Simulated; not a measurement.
# InGe2, a composed functional: a self-consistent calculation at fixed positions

Program: an electronic-structure code (development build), plane waves with its own PAW datasets. The cell is a known structure type with other elements put in, at an estimated volume. It was generated, and needn't be a real material.

## Input

Lengths are in Å, energies in eV and positions fractional. Keys for the starting density, mixing and convergence are left out.

```yaml
crystal:
  lattice:
    - [3.294941, 0.0, 0.0]
    - [-1.647471, 2.853505, 0.0]
    - [-1.647471, 0.951168, 6.010479]
  atoms:
    - { symbol: In, position: [0.3333, 0.6667, 0.0] }
    - { symbol: Ge, position: [0.5763, 0.4237, 0.729] }
    - { symbol: Ge, position: [0.7547, 0.2453, 0.264] }
kpoints:
  mp_grid: { grid: [4, 4, 2], shift: [0, 0, 0] }
magnetization:
  spin_polarized: false
scf:
  occupations: { method: fermi_dirac }
hamiltonian:
  pseudopotentials: { kind: paw }
  xc:
    exchange: pbe
    correlation: pbe
    exx: { coeff: 0.438, omega: 0.21 }
basis:
  ecutwfc: 420
```

## Result

The hybrid ran on the mesh above. Its free energy and density were then corrected to a 6×6×3 mesh, by adding the change that a PBE run showed between the two meshes.

- Free energy: -14194.0114 eV per cell, -4731.3371 eV per atom (its zero depends on the PAW datasets)
- Valence electrons: 41
- k-points at the start of the run: 14
- Spin: not polarised

Electrons near each atom are the smooth valence density's integral over a sphere (radii in Å: In 1.40, Ge 1.40). The spheres may overlap, only waves up to 11 Å⁻¹ are summed, and the values aren't ionic charges.

| Atom | Electrons |
|---|---|
| In 1 | 12.20 |
| Ge 2 | 12.91 |
| Ge 3 | 12.95 |

Long-wave Fourier components of the smooth valence density, as its integral over the cell times exp(-iG·r), in electrons:

| h k l | d, Å | Re | Im |
|---|---|---|---|
| 0 0 1 | 6.011 | 8.32 | -0.06 |
| 0 0 2 | 3.005 | -11.3 | -0.83 |
| 0 1 0 | 2.818 | -11.5 | -7.38 |
| 1 0 0 | 2.818 | -11.5 | 7.38 |
| 1 -1 -1 | 2.818 | -11.5 | -7.38 |
| 0 1 1 | 2.720 | -7.32 | -0.95 |
| 1 0 -1 | 2.720 | -7.32 | 0.95 |
| 1 -1 0 | 2.720 | -7.31 | -0.94 |
| 1 0 1 | 2.411 | 2.41 | -14.1 |
| 0 1 -1 | 2.411 | 2.41 | 14.1 |
| 1 -1 -2 | 2.411 | 2.41 | 14.0 |
| 0 1 2 | 2.238 | 4.22 | 18.0 |
| 1 0 -2 | 2.238 | 4.22 | -18.0 |
| 1 -1 1 | 2.238 | 4.21 | 18.0 |

This state isn't known to be the ground state.
